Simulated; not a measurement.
# Bi4Th2, r2SCAN: a self-consistent calculation at fixed positions

Program: an electronic-structure code (development build), plane waves with its own PAW datasets. The cell is disordered. It was generated, and needn't be a real material.

## Input

Lengths are in Å, energies in eV and positions fractional. Keys for the starting density, mixing and convergence are left out.

```yaml
crystal:
  lattice:
    - [5.314653, -0.980665, -0.243366]
    - [0.965628, 5.73558, 0.279093]
    - [-0.844718, 1.862458, 6.681553]
  atoms:
    - { symbol: Bi, position: [0.065851, 0.091298, 0.266725] }
    - { symbol: Bi, position: [0.937415, 0.667829, 0.61159] }
    - { symbol: Bi, position: [0.805472, 0.19085, 0.573778] }
    - { symbol: Bi, position: [0.443422, 0.810104, 0.639352] }
    - { symbol: Th, position: [0.374899, 0.218701, 0.881013] }
    - { symbol: Th, position: [0.760877, 0.634533, 0.129194] }
kpoints:
  mp_grid: { grid: [4, 3, 3], shift: [0.5, 0.0, 0.0] }
magnetization:
  spin_polarized: false
scf:
  occupations: { method: fermi_dirac }
  lower_state_search: "off"
hamiltonian:
  pseudopotentials: { kind: paw }
  xc: r2scan
basis:
  ecutwfc: 500
```

## Result

- Free energy: -76130.7079 eV per cell, -12688.4513 eV per atom (its zero depends on the PAW datasets)
- Energy extrapolated to zero smearing: -76130.6082 eV per cell
- Valence electrons: 84
- k-points at the start of the run: 18
- Spin: not polarised

Electrons near each atom are the smooth valence density's integral over a sphere (radii in Å: Bi 1.40, Th 1.40). The spheres may overlap, only waves up to 11 Å⁻¹ are summed, and the values aren't ionic charges.

| Atom | Electrons |
|---|---|
| Bi 1 | 12.97 |
| Bi 2 | 13.08 |
| Bi 3 | 13.04 |
| Bi 4 | 13.10 |
| Th 5 | 8.46 |
| Th 6 | 8.44 |

Long-wave Fourier components of the smooth valence density, as the integral over the cell of the density times exp(-iG·r), in electrons:

| h k l | d, Å | Re | Im |
|---|---|---|---|
| 0 0 1 | 6.536 | -17.9 | 10.7 |
| 0 1 0 | 5.570 | 9.30 | 1.96 |
| 1 0 0 | 5.284 | 9.71 | 9.11 |
| 0 1 1 | 5.022 | -12.6 | -9.46 |
| 1 0 -1 | 4.621 | -8.53 | 5.12 |
| 1 1 0 | 3.924 | -1.92 | -12.5 |
| 1 -1 -1 | 3.887 | 16.5 | 10.4 |
| 1 -1 0 | 3.749 | 1.38 | -2.80 |
| 1 0 1 | 3.736 | -8.67 | -19.0 |
| 0 1 -1 | 3.736 | 2.74 | -1.09 |
| 1 1 1 | 3.435 | -16.6 | -3.57 |
| 1 1 -1 | 3.298 | -0.34 | 7.38 |
| 0 0 2 | 3.268 | -3.32 | -22.0 |
| 0 1 2 | 3.264 | 10.9 | 2.87 |

This state isn't known to be the ground state.
